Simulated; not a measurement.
# CAsBTbNi2, r2SCAN: a self-consistent calculation at fixed positions

Program: an electronic-structure code (development build), plane waves with its own PAW datasets. The cell is a crystal's, with a point defect. It was generated, and needn't be a real material.

## Input

Lengths are in Å, energies in eV and positions fractional. Keys for the starting density, mixing and convergence are left out.

```yaml
crystal:
  lattice:
    - [-0.004256, 3.607079, -0.013782]
    - [3.646943, -0.004256, -0.02393]
    - [1.856584, 1.821707, -5.558852]
  atoms:
    - { symbol: C, position: [0.988319, 0.999417, 0.999419] }
    - { symbol: As, position: [0.133393, 0.144962, 0.719636] }
    - { symbol: B, position: [0.853096, 0.861592, 0.285026] }
    - { symbol: Tb, position: [0.498418, 0.49019, 0.010258] }
    - { symbol: Ni, position: [0.746124, 0.25105, 0.500668] }
    - { symbol: Ni, position: [0.264338, 0.75479, 0.499242] }
kpoints:
  mp_grid: { grid: [5, 5, 3], shift: [0.0, 0.0, 0.5] }
magnetization:
  spin_polarized: true
scf:
  occupations: { method: fermi_dirac }
hamiltonian:
  pseudopotentials: { kind: paw }
  xc: r2scan
basis:
  ecutwfc: 500
```

## Result

- Free energy: -26920.7202 eV per cell, -4486.7867 eV per atom (its zero depends on the PAW datasets)
- Energy extrapolated to zero smearing: -26920.6751 eV per cell
- Valence electrons: 77
- k-points at the start of the run: 38
- Spin: collinear
- Total spin moment of the cell: about 6.2 μB

Electrons near each atom are the smooth valence density's integral over a sphere (radii in Å: C 1.06, As 1.40, B 1.15, Tb 1.40, Ni 1.38). The spheres may overlap, only waves up to 11 Å⁻¹ are summed, and the values aren't ionic charges. The spin moments are the program's own, from other spheres that don't overlap.

| Atom | Electrons | Spin moment, μB |
|---|---|---|
| C 1 | 4.64 | -0.02 |
| As 2 | 15.94 | 0.00 |
| B 3 | 3.05 | 0.00 |
| Tb 4 | 16.84 | 5.90 |
| Ni 5 | 18.35 | 0.11 |
| Ni 6 | 18.33 | 0.11 |

Long-wave Fourier components of the smooth valence density, as its integral over the cell times exp(-iG·r), in electrons:

| h k l | d, Å | Re | Im |
|---|---|---|---|
| 0 0 1 | 5.540 | -16.6 | 9.46 |
| 0 1 1 | 3.477 | -1.96 | 6.95 |
| 0 1 0 | 3.451 | -1.81 | -8.13 |
| 1 0 1 | 3.437 | -0.74 | 8.28 |
| 1 0 0 | 3.422 | -3.30 | -6.62 |
| 0 0 2 | 2.770 | 29.2 | -4.46 |
| 0 1 2 | 2.612 | -16.8 | 4.88 |
| 1 0 2 | 2.590 | -18.2 | 4.94 |
| 0 1 -1 | 2.578 | -17.3 | -4.88 |
| 1 0 -1 | 2.571 | -15.1 | -4.89 |
| 1 -1 0 | 2.568 | -2.98 | 0.71 |
| 1 1 1 | 2.561 | -2.90 | 1.64 |
| 1 1 2 | 2.338 | 32.6 | 5.82 |
| 1 -1 -1 | 2.333 | 33.3 | -7.61 |

This state isn't known to be the ground state. An open f shell has many self-consistent states, and a run often ends in a higher one.
